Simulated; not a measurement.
# Cu2Ge2Fe4, a composed functional: a self-consistent calculation at fixed positions

Program: an electronic-structure code (development build), plane waves with its own PAW datasets. The cell is disordered. It was generated, and needn't be a real material.

## Input

Lengths are in Å, energies in eV and positions fractional. Keys for the starting density, mixing and convergence are left out.

```yaml
crystal:
  lattice:
    - [5.132442, -0.773398, -0.092613]
    - [0.698454, 5.269368, -0.370826]
    - [-1.0769, 0.348598, 3.939756]
  atoms:
    - { symbol: Cu, position: [0.366947, 0.930855, 0.966678] }
    - { symbol: Cu, position: [0.975212, 0.226076, 0.834641] }
    - { symbol: Ge, position: [0.601659, 0.965051, 0.551601] }
    - { symbol: Ge, position: [0.751649, 0.302261, 0.254118] }
    - { symbol: Fe, position: [0.789217, 0.709272, 0.027367] }
    - { symbol: Fe, position: [0.090572, 0.606362, 0.586704] }
    - { symbol: Fe, position: [0.124743, 0.028458, 0.381811] }
    - { symbol: Fe, position: [0.336392, 0.506189, 0.175623] }
kpoints:
  mp_grid: { grid: [4, 4, 5], shift: [0.5, 0.0, 0.0] }
magnetization:
  spin_polarized: false
scf:
  occupations: { method: fermi_dirac }
  lower_state_search: "off"
hamiltonian:
  pseudopotentials: { kind: paw }
  xc:
    exchange: { pbe: { weight: 1.0, kappa: 0.942, mu: 0.2784 } }
    correlation: pbesol
basis:
  ecutwfc: 420
```

## Result

- Free energy: -40000.3255 eV per cell, -5000.0407 eV per atom (its zero depends on the PAW datasets)
- Energy extrapolated to zero smearing: -40000.0727 eV per cell
- Valence electrons: 130
- k-points at the start of the run: 40
- Spin: not polarised

Electrons near each atom are the smooth valence density's integral over a sphere (radii in Å: Cu 1.40, Ge 1.40, Fe 1.40). The spheres may overlap, only waves up to 11 Å⁻¹ are summed, and the values aren't ionic charges.

| Atom | Electrons |
|---|---|
| Cu 1 | 19.06 |
| Cu 2 | 19.09 |
| Ge 3 | 13.31 |
| Ge 4 | 13.46 |
| Fe 5 | 15.74 |
| Fe 6 | 15.84 |
| Fe 7 | 15.98 |
| Fe 8 | 15.65 |

Long-wave Fourier components of the smooth valence density, as the integral over the cell of the density times exp(-iG·r), in electrons:

| h k l | d, Å | Re | Im |
|---|---|---|---|
| 0 1 0 | 5.326 | 11.2 | 1.92 |
| 1 0 0 | 4.968 | 13.9 | -6.81 |
| 0 0 1 | 3.922 | 11.2 | -6.19 |
| 1 -1 0 | 3.674 | -16.7 | 10.8 |
| 1 0 -1 | 3.633 | -8.86 | -9.95 |
| 1 1 0 | 3.593 | -2.18 | -17.2 |
| 0 1 -1 | 3.194 | -2.14 | -5.81 |
| 0 1 1 | 3.124 | -5.17 | 13.0 |
| 1 1 -1 | 3.008 | -10.8 | -3.29 |
| 1 -1 -1 | 2.995 | 20.9 | 14.5 |
| 1 0 1 | 2.719 | -9.46 | 13.8 |
| 0 2 0 | 2.663 | 10.6 | -4.29 |
| 2 0 0 | 2.484 | -4.21 | 3.62 |
| 1 -1 1 | 2.450 | -4.34 | -12.8 |

This state isn't known to be the ground state. Spin polarisation was switched off, and a magnetic state may lie much lower.
